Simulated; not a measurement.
# TiAs, r2SCAN +U: a self-consistent calculation at fixed positions

Program: an electronic-structure code (development build), plane waves with its own PAW datasets. The cell is a known structure type with other elements put in, at an estimated volume. It was generated, and needn't be a real material.

## Input

Lengths are in Å, energies in eV and positions fractional. Keys for the starting density, mixing and convergence are left out.

```yaml
crystal:
  lattice:
    - [0.0, 2.65947747, 2.65947747]
    - [2.65947747, 0.0, 2.65947747]
    - [2.65947747, 2.65947747, 0.0]
  atoms:
    - { symbol: Ti, position: [0.0, 0.0, 0.0], spin: 1.0 }
    - { symbol: As, position: [0.5, 0.5, 0.5] }
kpoints:
  mp_grid: { grid: [6, 6, 6], shift: [0.0, 0.0, 0.0] }
magnetization:
  spin_polarized: true
scf:
  occupations: { method: gaussian, width: 0.019 }
hamiltonian:
  pseudopotentials: { kind: paw }
  xc: r2scan
  hubbard:
    projectors: all-electron-ortho-atomic
    sites: [{ species: Ti, l: d, u_eff: 4.64 }]
basis:
  ecutwfc: 500
```

## Result

- Free energy: -7367.4758 eV per cell, -3683.7379 eV per atom (its zero depends on the PAW datasets)
- Energy extrapolated to zero smearing: -7367.4758 eV per cell
- Valence electrons: 27
- k-points at the start of the run: 112 (the crystal's symmetry wasn't imposed)
- Spin: collinear
- Total spin moment of the cell: about 1.0 μB

Electrons near each atom are the smooth valence density's integral over a sphere (radii in Å: Ti 1.40, As 1.40). The spheres may overlap, only waves up to 11 Å⁻¹ are summed, and the values aren't ionic charges. The spin moments are the program's own, from other spheres that don't overlap.

| Atom | Electrons | Spin moment, μB |
|---|---|---|
| Ti 1 | 10.70 | 1.07 |
| As 2 | 14.47 | -0.14 |

Eigenvalues of the Hubbard occupation matrices (spin up; spin down):

- Ti 1 3d: 0.08 0.08 0.25 0.50 0.98; 0.05 0.06 0.06 0.23 0.23

Long-wave Fourier components of the smooth valence density, as the integral over the cell of the density times exp(-iG·r), in electrons:

| h k l | d, Å | Re | Im |
|---|---|---|---|
| 0 0 1 | 3.071 | -2.97 | 0.00 |
| 0 1 0 | 3.071 | -2.97 | 0.00 |
| 1 0 0 | 3.071 | -2.97 | 0.00 |
| 1 1 1 | 3.071 | -2.97 | 0.00 |
| 0 1 1 | 2.659 | 16.0 | 0.00 |
| 1 0 1 | 2.659 | 15.8 | 0.00 |
| 1 1 0 | 2.659 | 15.8 | 0.00 |
| 0 1 -1 | 1.881 | 11.1 | 0.00 |
| 1 0 -1 | 1.881 | 11.1 | 0.00 |
| 1 1 2 | 1.881 | 11.1 | 0.00 |
| 1 2 1 | 1.881 | 11.1 | 0.00 |
| 1 -1 0 | 1.881 | 11.1 | 0.00 |
| 2 1 1 | 1.881 | 11.1 | 0.00 |
| 0 1 2 | 1.604 | -1.87 | 0.00 |

This state isn't known to be the ground state.
